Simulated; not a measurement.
# Sn2In4Au3, a composed functional: a self-consistent calculation at fixed positions

Program: an electronic-structure code (development build), plane waves with its own PAW datasets. The cell is a crystal's, with a point defect. It was generated, and needn't be a real material.

## Input

Lengths are in Å, energies in eV and positions fractional. Keys for the starting density, mixing and convergence are left out.

```yaml
crystal:
  lattice:
    - [3.854768, 6.6735, 0.003845]
    - [-3.854713, 6.673468, -0.004553]
    - [0.004238, -0.000206, 3.891576]
  atoms:
    - { symbol: Sn, position: [0.617799, 0.391406, 0.454083] }
    - { symbol: Sn, position: [0.404965, 0.011875, 0.502123] }
    - { symbol: In, position: [0.00654, 0.581257, 0.525568] }
    - { symbol: In, position: [0.248409, 0.740549, 0.019403] }
    - { symbol: In, position: [0.770911, 0.968384, 0.024998] }
    - { symbol: In, position: [0.995427, 0.236789, 0.984016] }
    - { symbol: Au, position: [0.336493, 0.335966, 0.980819] }
    - { symbol: Au, position: [0.666856, 0.685591, 0.038875] }
    - { symbol: Au, position: [0.025136, 0.974794, 0.481772] }
kpoints:
  mp_grid: { grid: [2, 2, 3], shift: [0, 0, 0] }
magnetization:
  spin_polarized: false
scf:
  occupations: { method: fermi_dirac }
hamiltonian:
  pseudopotentials: { kind: paw }
  xc: { preset: r2scan0, exx: 0.069 }
basis:
  ecutwfc: 500
```

## Result

The hybrid ran on the mesh above. Its free energy and density were then corrected to a 3×3×5 mesh, by adding the change that an r2SCAN run showed between the two meshes.

- Free energy: -74012.6550 eV per cell, -8223.6283 eV per atom (its zero depends on the PAW datasets)
- Valence electrons: 137
- k-points at the start of the run: 8
- Spin: not polarised

Electrons near each atom are the smooth valence density's integral over a sphere (radii in Å: Sn 1.40, In 1.40, Au 1.40). The spheres may overlap, only waves up to 11 Å⁻¹ are summed, and the values aren't ionic charges.

| Atom | Electrons |
|---|---|
| Sn 1 | 12.11 |
| Sn 2 | 12.12 |
| In 3 | 11.38 |
| In 4 | 11.57 |
| In 5 | 11.53 |
| In 6 | 11.48 |
| Au 7 | 17.86 |
| Au 8 | 17.89 |
| Au 9 | 18.15 |

Long-wave Fourier components of the smooth valence density, as its integral over the cell times exp(-iG·r), in electrons:

| h k l | d, Å | Re | Im |
|---|---|---|---|
| 1 0 0 | 6.676 | 4.67 | -1.38 |
| 0 1 0 | 6.676 | 5.52 | 2.94 |
| 1 1 0 | 6.673 | 2.58 | 1.42 |
| 0 0 1 | 3.892 | 12.7 | -6.16 |
| 1 -1 0 | 3.855 | 21.4 | -4.48 |
| 2 1 0 | 3.853 | 24.7 | -1.32 |
| 1 2 0 | 3.853 | 16.8 | -3.72 |
| 0 1 -1 | 3.365 | -15.3 | 3.42 |
| 1 0 1 | 3.365 | -4.72 | 4.64 |
| 1 1 -1 | 3.362 | -9.11 | 7.42 |
| 1 1 1 | 3.362 | -14.0 | -2.40 |
| 1 0 -1 | 3.359 | -16.5 | -1.42 |
| 0 1 1 | 3.359 | -6.73 | 0.90 |
| 2 0 0 | 3.338 | 4.03 | -2.52 |

This state isn't known to be the ground state.
